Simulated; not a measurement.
# SnS, HSE06: a self-consistent calculation at fixed positions

Program: an electronic-structure code (development build), plane waves with its own PAW datasets. The cell is a known structure type with other elements put in, then strained and with its atoms displaced. It was generated, and needn't be a real material.

## Input

Lengths are in Å, energies in eV and positions fractional. Keys for the starting density, mixing and convergence are left out.

```yaml
crystal:
  lattice:
    - [3.355516, -0.058018, 0.005441]
    - [-0.058018, 3.420938, -0.043128]
    - [0.005441, -0.043128, 3.246993]
  atoms:
    - { symbol: Sn, position: [0.504482, 0.471021, 0.494638] }
    - { symbol: S, position: [0.010761, 0.003578, 0.97635] }
kpoints:
  mp_grid: { grid: [4, 3, 4], shift: [0, 0, 0] }
magnetization:
  spin_polarized: false
scf:
  occupations: { method: fermi_dirac }
hamiltonian:
  pseudopotentials: { kind: paw }
  xc: hse06
basis:
  ecutwfc: 420
```

## Result

The hybrid ran on the mesh above. Its free energy and density were then corrected to a 5×5×6 mesh, by adding the change that a PBE run showed between the two meshes.

- Free energy: -6930.7898 eV per cell, -3465.3949 eV per atom (its zero depends on the PAW datasets)
- Valence electrons: 20
- k-points at the start of the run: 26
- Spin: not polarised

Electrons near each atom are the smooth valence density's integral over a sphere (radii in Å: Sn 1.40, S 1.32). The spheres may overlap, only waves up to 11 Å⁻¹ are summed, and the values aren't ionic charges.

| Atom | Electrons |
|---|---|
| Sn 1 | 12.12 |
| S 2 | 5.38 |

Long-wave Fourier components of the smooth valence density, as its integral over the cell times exp(-iG·r), in electrons:

| h k l | d, Å | Re | Im |
|---|---|---|---|
| 0 1 0 | 3.419 | -5.58 | -1.69 |
| 1 0 0 | 3.354 | -5.70 | 0.04 |
| 0 0 1 | 3.246 | -5.65 | 0.15 |
| 1 -1 0 | 2.436 | 8.17 | -1.45 |
| 0 1 -1 | 2.385 | 7.95 | 0.67 |
| 1 1 0 | 2.354 | 7.83 | 0.82 |
| 1 0 1 | 2.336 | 7.81 | 0.16 |
| 1 0 -1 | 2.329 | 7.74 | -0.71 |
| 0 1 1 | 2.324 | 7.60 | 1.52 |
| 1 -1 1 | 1.968 | -4.39 | 0.96 |
| 1 -1 -1 | 1.930 | -4.26 | 1.09 |
| 1 1 -1 | 1.920 | -4.35 | -0.72 |
| 1 1 1 | 1.892 | -4.23 | -0.87 |
| 0 2 0 | 1.709 | 4.09 | 1.46 |

This state isn't known to be the ground state.
